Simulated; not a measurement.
# In8Co4, revPBE: a self-consistent calculation at fixed positions

Program: an electronic-structure code (development build), plane waves with its own PAW datasets. The cell is strained, with displaced atoms. It was generated, and needn't be a real material.

## Input

Lengths are in Å, energies in eV and positions fractional. Keys for the starting density, mixing and convergence are left out.

```yaml
crystal:
  lattice:
    - [-4.813297, 0.057298, 2.790124]
    - [-0.022717, 0.122817, 5.539811]
    - [-0.003557, 9.040716, 2.977383]
  atoms:
    - { symbol: In, position: [0.748571, 0.517453, 0.440442] }
    - { symbol: In, position: [0.775767, 0.689337, 0.057376] }
    - { symbol: In, position: [0.249779, 0.44341, 0.571043] }
    - { symbol: In, position: [0.261783, 0.325013, 0.915845] }
    - { symbol: In, position: [0.081523, 0.960047, 0.240971] }
    - { symbol: In, position: [0.420233, 0.286458, 0.249783] }
    - { symbol: In, position: [0.905538, 0.047392, 0.74925] }
    - { symbol: In, position: [0.575152, 0.710945, 0.755264] }
    - { symbol: Co, position: [0.742731, 0.250316, 0.994584] }
    - { symbol: Co, position: [0.745191, 0.971353, 0.492643] }
    - { symbol: Co, position: [0.2551, 0.728338, 0.007108] }
    - { symbol: Co, position: [0.25722, 0.00024, 0.50688] }
kpoints:
  mp_grid: { grid: [4, 4, 2], shift: [0.5, 0.5, 0.0] }
magnetization:
  spin_polarized: false
scf:
  occupations: { method: fermi_dirac }
  lower_state_search: "off"
hamiltonian:
  pseudopotentials: { kind: paw }
  xc: revpbe
basis:
  ecutwfc: 420
```

## Result

- Free energy: -65348.0624 eV per cell, -5445.6719 eV per atom (its zero depends on the PAW datasets)
- Energy extrapolated to zero smearing: -65347.8704 eV per cell
- Valence electrons: 172
- k-points at the start of the run: 16
- Spin: not polarised

Electrons near each atom are the smooth valence density's integral over a sphere (radii in Å: In 1.40, Co 1.39). The spheres may overlap, only waves up to 11 Å⁻¹ are summed, and the values aren't ionic charges.

| Atom | Electrons |
|---|---|
| In 1 | 11.45 |
| In 2 | 11.46 |
| In 3 | 11.46 |
| In 4 | 11.52 |
| In 5 | 11.42 |
| In 6 | 11.52 |
| In 7 | 11.44 |
| In 8 | 11.54 |
| Co 9 | 16.55 |
| Co 10 | 16.52 |
| Co 11 | 16.57 |
| Co 12 | 16.52 |

Long-wave Fourier components of the smooth valence density, as its integral over the cell times exp(-iG·r), in electrons:

| h k l | d, Å | Re | Im |
|---|---|---|---|
| 0 0 1 | 8.973 | 0.65 | 2.42 |
| 1 0 0 | 4.802 | -2.17 | 0.32 |
| 1 1 1 | 4.694 | 25.7 | 3.61 |
| 0 1 1 | 4.664 | -23.9 | -0.82 |
| 1 1 0 | 4.605 | 17.3 | 4.56 |
| 0 1 0 | 4.572 | 14.4 | -0.01 |
| 0 0 2 | 4.486 | 45.1 | 0.30 |
| 1 0 -1 | 4.237 | 4.05 | 1.56 |
| 1 0 1 | 4.230 | -2.03 | -1.23 |
| 1 1 2 | 3.822 | 3.70 | 0.31 |
| 0 1 2 | 3.809 | 7.33 | 2.06 |
| 1 1 -1 | 3.682 | 16.8 | 6.32 |
| 0 1 -1 | 3.663 | -17.3 | 1.98 |
| 1 0 -2 | 3.281 | 3.83 | 5.31 |

This state isn't known to be the ground state.
